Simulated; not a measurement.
# PbRh, PBE: a self-consistent calculation at fixed positions

Program: an electronic-structure code (development build), plane waves with its own PAW datasets. The cell is a known structure type with other elements put in, then strained and with its atoms displaced. It was generated, and needn't be a real material.

## Input

Lengths are in Å, energies in eV and positions fractional. Keys for the starting density, mixing and convergence are left out.

```yaml
crystal:
  lattice:
    - [3.279729, -0.044141, -0.009899]
    - [-0.044141, 3.314456, -0.167914]
    - [-0.009899, -0.167914, 3.372509]
  atoms:
    - { symbol: Pb, position: [0.498565, 0.476055, 0.475509] }
    - { symbol: Rh, position: [0.016572, 0.991934, 0.015167] }
kpoints:
  mp_grid: { grid: [6, 5, 5], shift: [0.0, 0.5, 0.5] }
magnetization:
  spin_polarized: false
scf:
  occupations: { method: cold, width: 0.0103 }
  lower_state_search: "off"
hamiltonian:
  pseudopotentials: { kind: paw }
  xc: pbe
basis:
  ecutwfc: 420
```

## Result

- Free energy: -18308.8865 eV per cell, -9154.4432 eV per atom (its zero depends on the PAW datasets)
- Energy extrapolated to zero smearing: -18308.8865 eV per cell
- Valence electrons: 31
- k-points at the start of the run: 76
- Spin: not polarised

Electrons near each atom are the smooth valence density's integral over a sphere (radii in Å: Pb 1.40, Rh 1.40). The spheres may overlap, only waves up to 11 Å⁻¹ are summed, and the values aren't ionic charges.

| Atom | Electrons |
|---|---|
| Pb 1 | 12.21 |
| Rh 2 | 16.29 |

Long-wave Fourier components of the smooth valence density, as its integral over the cell times exp(-iG·r), in electrons:

| h k l | d, Å | Re | Im |
|---|---|---|---|
| 0 0 1 | 3.360 | 3.45 | -2.41 |
| 0 1 0 | 3.301 | 3.47 | -0.65 |
| 1 0 0 | 3.279 | 3.32 | -1.28 |
| 0 1 -1 | 2.482 | 14.8 | 1.29 |
| 1 -1 0 | 2.359 | 13.8 | -2.08 |
| 1 0 -1 | 2.356 | 13.9 | -0.86 |
| 1 0 1 | 2.337 | 13.5 | -0.78 |
| 1 1 0 | 2.295 | 13.4 | 0.40 |
| 0 1 1 | 2.245 | 12.8 | 1.17 |
| 1 -1 1 | 1.993 | 2.19 | -1.70 |
| 1 1 -1 | 1.965 | 2.36 | 0.24 |
| 1 -1 -1 | 1.873 | 2.38 | 0.75 |
| 1 1 1 | 1.832 | 2.28 | -1.97 |
| 0 0 2 | 1.680 | 7.69 | -0.03 |

This state isn't known to be the ground state.
